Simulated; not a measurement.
# Hg2In3S8, r2SCAN: a self-consistent calculation at fixed positions

Program: an electronic-structure code (development build), plane waves with its own PAW datasets. The cell is a crystal's, with a point defect. It was generated, and needn't be a real material.

## Input

Lengths are in Å, energies in eV and positions fractional. Keys for the starting density, mixing and convergence are left out.

```yaml
crystal:
  lattice:
    - [0.001288, 5.442248, 5.437091]
    - [5.433317, -0.01231, 5.450689]
    - [5.464231, 5.486761, -0.043224]
  atoms:
    - { symbol: Hg, position: [0.001599, 0.989753, 0.006108] }
    - { symbol: Hg, position: [0.247165, 0.252928, 0.245272] }
    - { symbol: In, position: [0.122743, 0.619228, 0.62723] }
    - { symbol: In, position: [0.630029, 0.62268, 0.123759] }
    - { symbol: In, position: [0.633568, 0.124403, 0.619606] }
    - { symbol: S, position: [0.389687, 0.380693, 0.399079] }
    - { symbol: S, position: [0.418979, 0.861352, 0.861298] }
    - { symbol: S, position: [0.388352, 0.398167, 0.831265] }
    - { symbol: S, position: [0.857685, 0.422076, 0.859561] }
    - { symbol: S, position: [0.824494, 0.391077, 0.394827] }
    - { symbol: S, position: [0.867756, 0.861157, 0.859854] }
    - { symbol: S, position: [0.376251, 0.834925, 0.396753] }
    - { symbol: S, position: [0.858458, 0.862736, 0.415586] }
kpoints:
  mp_grid: { grid: [3, 3, 3], shift: [0.0, 0.5, 0.0] }
magnetization:
  spin_polarized: false
scf:
  occupations: { method: fermi_dirac }
  lower_state_search: "off"
hamiltonian:
  pseudopotentials: { kind: paw }
  xc: r2scan
basis:
  ecutwfc: 500
```

## Result

- Free energy: -51740.2479 eV per cell, -3980.0191 eV per atom (its zero depends on the PAW datasets)
- Energy extrapolated to zero smearing: -51740.0454 eV per cell
- Valence electrons: 127
- k-points at the start of the run: 14
- Spin: not polarised

Electrons near each atom are the smooth valence density's integral over a sphere (radii in Å: Hg 1.40, In 1.40, S 1.32). The spheres may overlap, only waves up to 11 Å⁻¹ are summed, and the values aren't ionic charges.

| Atom | Electrons |
|---|---|
| Hg 1 | 18.48 |
| Hg 2 | 18.46 |
| In 3 | 11.47 |
| In 4 | 11.41 |
| In 5 | 11.46 |
| S 6 | 5.35 |
| S 7 | 5.17 |
| S 8 | 5.17 |
| S 9 | 5.20 |
| S 10 | 5.21 |
| S 11 | 5.35 |
| S 12 | 5.17 |
| S 13 | 5.20 |

Long-wave Fourier components of the smooth valence density, as its integral over the cell times exp(-iG·r), in electrons:

| h k l | d, Å | Re | Im |
|---|---|---|---|
| 0 0 1 | 6.352 | 5.97 | -6.25 |
| 0 1 0 | 6.304 | 5.35 | -5.20 |
| 1 1 1 | 6.285 | -9.89 | -9.18 |
| 1 0 0 | 6.283 | 7.23 | -5.64 |
| 1 0 1 | 5.470 | 0.43 | 8.88 |
| 1 1 0 | 5.465 | 0.37 | 11.5 |
| 0 1 1 | 5.448 | -0.76 | 10.6 |
| 0 1 -1 | 3.886 | 21.6 | 2.28 |
| 1 1 2 | 3.872 | 39.2 | 1.05 |
| 1 0 -1 | 3.869 | 21.6 | -0.18 |
| 1 -1 0 | 3.849 | 21.4 | -1.00 |
| 1 2 1 | 3.848 | 39.0 | 1.81 |
| 2 1 1 | 3.846 | 39.1 | -0.03 |
| 1 0 2 | 3.314 | 16.7 | 17.1 |

This state isn't known to be the ground state.
